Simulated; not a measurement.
# Cl4Zn2, a composed functional: a self-consistent calculation at fixed positions

Program: an electronic-structure code (development build), plane waves with its own PAW datasets. The cell is a slab in vacuum. It was generated, and needn't be a real material.

## Input

Lengths are in Å, energies in eV and positions fractional. Keys for the starting density, mixing and convergence are left out.

```yaml
crystal:
  lattice:
    - [3.556201, 0.0, 0.0]
    - [0.084569, 5.803673, 0.0]
    - [0.0, 0.0, 22.17447911]
  atoms:
    - { symbol: Cl, position: [0.923733, 0.233563, 0.47672091] }
    - { symbol: Cl, position: [0.446069, 0.232162, 0.61667645] }
    - { symbol: Cl, position: [0.428915, 0.776967, 0.42659229] }
    - { symbol: Cl, position: [0.903541, 0.762043, 0.56606564] }
    - { symbol: Zn, position: [0.914841, 0.004461, 0.38332355] }
    - { symbol: Zn, position: [0.436781, 0.994615, 0.52018131] }
kpoints:
  mp_grid: { grid: [5, 3, 1], shift: [0.5, 0.0, 0.0] }
magnetization:
  spin_polarized: false
scf:
  occupations: { method: fermi_dirac, width: 0.0518 }
  lower_state_search: "off"
hamiltonian:
  pseudopotentials: { kind: paw }
  xc:
    exchange: { pbe: { weight: 1.0, kappa: 0.665, mu: 0.1422 } }
    correlation: pbe
efield:
  axis: 3
  dipole_correction: true
basis:
  ecutwfc: 420
```

## Result

- Free energy: -10815.3348 eV per cell, -1802.5558 eV per atom (its zero depends on the PAW datasets)
- Energy extrapolated to zero smearing: -10815.3056 eV per cell
- Valence electrons: 52
- k-points at the start of the run: 8
- Spin: not polarised

Electrons near each atom are the smooth valence density's integral over a sphere (radii in Å: Cl 1.28, Zn 1.40). The spheres may overlap, only waves up to 11 Å⁻¹ are summed, and the values aren't ionic charges.

| Atom | Electrons |
|---|---|
| Cl 1 | 6.20 |
| Cl 2 | 5.96 |
| Cl 3 | 6.21 |
| Cl 4 | 6.14 |
| Zn 5 | 10.96 |
| Zn 6 | 11.19 |

Long-wave Fourier components of the smooth valence density, as its integral over the cell times exp(-iG·r), in electrons:

| h k l | d, Å | Re | Im |
|---|---|---|---|
| 0 0 1 | 22.174 | -45.1 | -3.02 |
| 0 0 2 | 11.087 | 28.0 | 4.18 |
| 0 0 3 | 7.391 | -8.93 | -2.63 |
| 0 1 0 | 5.804 | 23.8 | 0.06 |
| 0 1 1 | 5.615 | -17.6 | -6.16 |
| 0 1 -1 | 5.615 | -23.4 | 5.01 |
| 0 0 4 | 5.544 | -3.96 | -1.13 |
| 0 1 2 | 5.142 | 8.73 | 9.10 |
| 0 1 -2 | 5.142 | 16.2 | -6.12 |
| 0 1 3 | 4.565 | -2.11 | -6.04 |
| 0 1 -3 | 4.565 | -5.50 | 3.19 |
| 0 0 5 | 4.435 | 7.12 | 5.54 |
| 0 1 4 | 4.009 | 0.72 | -2.49 |
| 0 1 -4 | 4.009 | -3.45 | 1.53 |

This state isn't known to be the ground state.
